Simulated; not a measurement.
# SnCs2I5Na, r2SCAN: a self-consistent calculation at fixed positions

Program: an electronic-structure code (development build), plane waves with its own PAW datasets. The cell is a crystal's, with a point defect. It was generated, and needn't be a real material.

## Input

Lengths are in Å, energies in eV and positions fractional. Keys for the starting density, mixing and convergence are left out.

```yaml
crystal:
  lattice:
    - [0.022569, 5.83086, 5.679123]
    - [5.427158, -0.104553, 5.806245]
    - [5.269598, 5.800423, 0.053006]
  atoms:
    - { symbol: Sn, position: [0.490562, 0.506754, 0.501616] }
    - { symbol: Cs, position: [0.252339, 0.245691, 0.250585] }
    - { symbol: Cs, position: [0.728006, 0.73867, 0.758124] }
    - { symbol: I, position: [0.72244, 0.257304, 0.2834] }
    - { symbol: I, position: [0.244811, 0.750981, 0.742034] }
    - { symbol: I, position: [0.737892, 0.26867, 0.728439] }
    - { symbol: I, position: [0.257971, 0.266241, 0.741564] }
    - { symbol: I, position: [0.749885, 0.731752, 0.245686] }
    - { symbol: Na, position: [0.985053, 0.992539, 0.017737] }
kpoints:
  mp_grid: { grid: [3, 3, 3], shift: [0.0, 0.0, 0.5] }
magnetization:
  spin_polarized: false
scf:
  occupations: { method: fermi_dirac }
  lower_state_search: "off"
hamiltonian:
  pseudopotentials: { kind: paw }
  xc: r2scan
basis:
  ecutwfc: 500
```

## Result

- Free energy: -56546.3723 eV per cell, -6282.9303 eV per atom (its zero depends on the PAW datasets)
- Energy extrapolated to zero smearing: -56546.3650 eV per cell
- Valence electrons: 126
- k-points at the start of the run: 14
- Spin: not polarised

Electrons near each atom are the smooth valence density's integral over a sphere (radii in Å: Sn 1.40, Cs 1.40, I 1.40, Na 1.40). The spheres may overlap, only waves up to 11 Å⁻¹ are summed, and the values aren't ionic charges.

| Atom | Electrons |
|---|---|
| Sn 1 | 12.57 |
| Cs 2 | 6.68 |
| Cs 3 | 6.68 |
| I 4 | 15.32 |
| I 5 | 15.29 |
| I 6 | 15.20 |
| I 7 | 15.23 |
| I 8 | 15.23 |
| Na 9 | 8.39 |

Long-wave Fourier components of the smooth valence density, as its integral over the cell times exp(-iG·r), in electrons:

| h k l | d, Å | Re | Im |
|---|---|---|---|
| 0 1 0 | 6.650 | -9.91 | -14.2 |
| 1 1 1 | 6.490 | -10.3 | 15.2 |
| 1 0 0 | 6.449 | -8.95 | 14.8 |
| 0 0 1 | 6.396 | -9.90 | 14.4 |
| 1 0 1 | 5.866 | 51.3 | -1.86 |
| 1 1 0 | 5.713 | 21.6 | 2.07 |
| 0 1 1 | 5.334 | 21.5 | 3.15 |
| 0 1 -1 | 4.118 | 14.6 | 6.84 |
| 2 1 1 | 4.068 | 14.3 | 3.48 |
| 1 -1 0 | 3.994 | 14.4 | -4.77 |
| 1 2 1 | 3.963 | -10.3 | 1.17 |
| 1 1 2 | 3.900 | 14.5 | 0.68 |
| 1 0 -1 | 3.837 | -10.1 | -0.53 |
| 1 -1 1 | 3.544 | 0.16 | -12.4 |

This state isn't known to be the ground state.
